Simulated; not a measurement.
# C2O3F6, r2SCAN: a self-consistent calculation at fixed positions

Program: an electronic-structure code (development build), plane waves with its own PAW datasets. The system is an isolated atom, molecule or cluster in a periodic box.

## Input

Lengths are in Å, energies in eV and positions fractional. Keys for the starting density, mixing and convergence are left out.

```yaml
crystal:
  lattice:
    - [15.337261, 0.0, 0.0]
    - [0.0, 15.479729, 0.0]
    - [0.0, 0.0, 14.954999]
  atoms:
    - { symbol: C, position: [0.495315845, 0.457427493, 0.524705156] }
    - { symbol: O, position: [0.578720657, 0.500694869, 0.53079647] }
    - { symbol: O, position: [0.450725721, 0.483960334, 0.448738043] }
    - { symbol: O, position: [0.457362282, 0.46604258, 0.610750674] }
    - { symbol: C, position: [0.436980808, 0.574716787, 0.456540129] }
    - { symbol: F, position: [0.519968587, 0.37605459, 0.505393245] }
    - { symbol: F, position: [0.620452238, 0.488971428, 0.46032185] }
    - { symbol: F, position: [0.38479951, 0.429203357, 0.592673635] }
    - { symbol: F, position: [0.379547762, 0.595441664, 0.389249326] }
    - { symbol: F, position: [0.519143329, 0.62394541, 0.421793758] }
    - { symbol: F, position: [0.420632013, 0.609200189, 0.524680337] }
kpoints:
  mp_grid: { grid: [1, 1, 1], shift: [0.0, 0.0, 0.0] }
magnetization:
  spin_polarized: false
scf:
  occupations: { method: fermi_dirac, width: 0.0235 }
  lower_state_search: "off"
hamiltonian:
  pseudopotentials: { kind: paw }
  xc: r2scan
basis:
  ecutwfc: 500
```

## Result

- Free energy: -7051.7614 eV per cell, -641.0692 eV per atom (its zero depends on the PAW datasets)
- Energy extrapolated to zero smearing: -7051.7614 eV per cell
- Valence electrons: 68
- k-points at the start of the run: 1
- Spin: not polarised

Electrons near each atom are the smooth valence density's integral over a sphere (radii in Å: C 1.06, O 0.95, F 0.96). The spheres may overlap, only waves up to 11 Å⁻¹ are summed, and the values aren't ionic charges.

| Atom | Electrons |
|---|---|
| C 1 | 5.50 |
| O 2 | 6.21 |
| O 3 | 6.00 |
| O 4 | 6.10 |
| C 5 | 6.04 |
| F 6 | 6.88 |
| F 7 | 7.04 |
| F 8 | 6.98 |
| F 9 | 6.84 |
| F 10 | 6.72 |
| F 11 | 7.07 |

Long-wave Fourier components of the smooth valence density, as its integral over the cell times exp(-iG·r), in electrons:

| h k l | d, Å | Re | Im |
|---|---|---|---|
| 0 1 0 | 15.480 | -58.8 | 3.78 |
| 1 0 0 | 15.337 | -59.1 | -8.25 |
| 0 0 1 | 14.955 | -61.1 | -1.82 |
| 1 1 0 | 10.895 | 54.1 | 3.48 |
| 1 -1 0 | 10.895 | 47.7 | 9.40 |
| 0 1 1 | 10.755 | 59.8 | -2.23 |
| 0 1 -1 | 10.755 | 45.8 | -3.68 |
| 1 0 1 | 10.707 | 54.3 | 7.31 |
| 1 0 -1 | 10.707 | 52.3 | 4.75 |
| 1 1 1 | 8.806 | -55.8 | -5.11 |
| 1 1 -1 | 8.806 | -41.8 | 0.60 |
| 1 -1 1 | 8.806 | -38.1 | -4.57 |
| 1 -1 -1 | 8.806 | -47.7 | -9.04 |
| 0 2 0 | 7.740 | 36.2 | -4.36 |

This state isn't known to be the ground state.
